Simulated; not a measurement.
# SbMn3N, r2SCAN: a self-consistent calculation at fixed positions

Program: an electronic-structure code (development build), plane waves with its own PAW datasets. The cell is a known structure type with other elements put in, at an estimated volume. It was generated, and needn't be a real material.

## Input

Lengths are in Å, energies in eV and positions fractional. Keys for the starting density, mixing and convergence are left out.

```yaml
crystal:
  lattice:
    - [4.175705, 0.0, 0.0]
    - [0.0, 4.175705, 0.0]
    - [0.0, 0.0, 4.175705]
  atoms:
    - { symbol: Sb, position: [0.0, 0.0, 0.0] }
    - { symbol: Mn, position: [0.0, 0.5, 0.5] }
    - { symbol: Mn, position: [0.5, 0.0, 0.5] }
    - { symbol: Mn, position: [0.5, 0.5, 0.0] }
    - { symbol: "N", position: [0.5, 0.5, 0.5] }
kpoints:
  mp_grid: { grid: [4, 4, 4], shift: [0.5, 0.5, 0.5] }
magnetization:
  spin_polarized: false
scf:
  occupations: { method: fermi_dirac, width: 0.0757 }
  lower_state_search: "off"
hamiltonian:
  pseudopotentials: { kind: paw }
  xc: r2scan
basis:
  ecutwfc: 500
```

## Result

- Free energy: -18592.3429 eV per cell, -3718.4686 eV per atom (its zero depends on the PAW datasets)
- Energy extrapolated to zero smearing: -18592.2694 eV per cell
- Valence electrons: 65
- k-points at the start of the run: 4
- Spin: not polarised

Electrons near each atom are the smooth valence density's integral over a sphere (radii in Å: Sb 1.40, Mn 1.40, N 1.02). The spheres may overlap, only waves up to 11 Å⁻¹ are summed, and the values aren't ionic charges.

| Atom | Electrons |
|---|---|
| Sb 1 | 13.07 |
| Mn 2 | 14.47 |
| Mn 3 | 14.47 |
| Mn 4 | 14.47 |
| N 5 | 4.89 |

Long-wave Fourier components of the smooth valence density, as its integral over the cell times exp(-iG·r), in electrons:

| h k l | d, Å | Re | Im |
|---|---|---|---|
| 0 0 1 | 4.176 | -5.16 | 0.00 |
| 0 1 0 | 4.176 | -5.16 | 0.00 |
| 1 0 0 | 4.176 | -5.16 | 0.00 |
| 0 1 1 | 2.953 | 1.68 | 0.00 |
| 0 1 -1 | 2.953 | 1.68 | 0.00 |
| 1 0 1 | 2.953 | 1.68 | 0.00 |
| 1 0 -1 | 2.953 | 1.68 | 0.00 |
| 1 1 0 | 2.953 | 1.68 | 0.00 |
| 1 -1 0 | 2.953 | 1.68 | 0.00 |
| 1 1 1 | 2.411 | 31.1 | 0.00 |
| 1 1 -1 | 2.411 | 31.1 | 0.00 |
| 1 -1 1 | 2.411 | 31.1 | 0.00 |
| 1 -1 -1 | 2.411 | 31.1 | 0.00 |
| 0 0 2 | 2.088 | 31.8 | 0.00 |

This state isn't known to be the ground state.
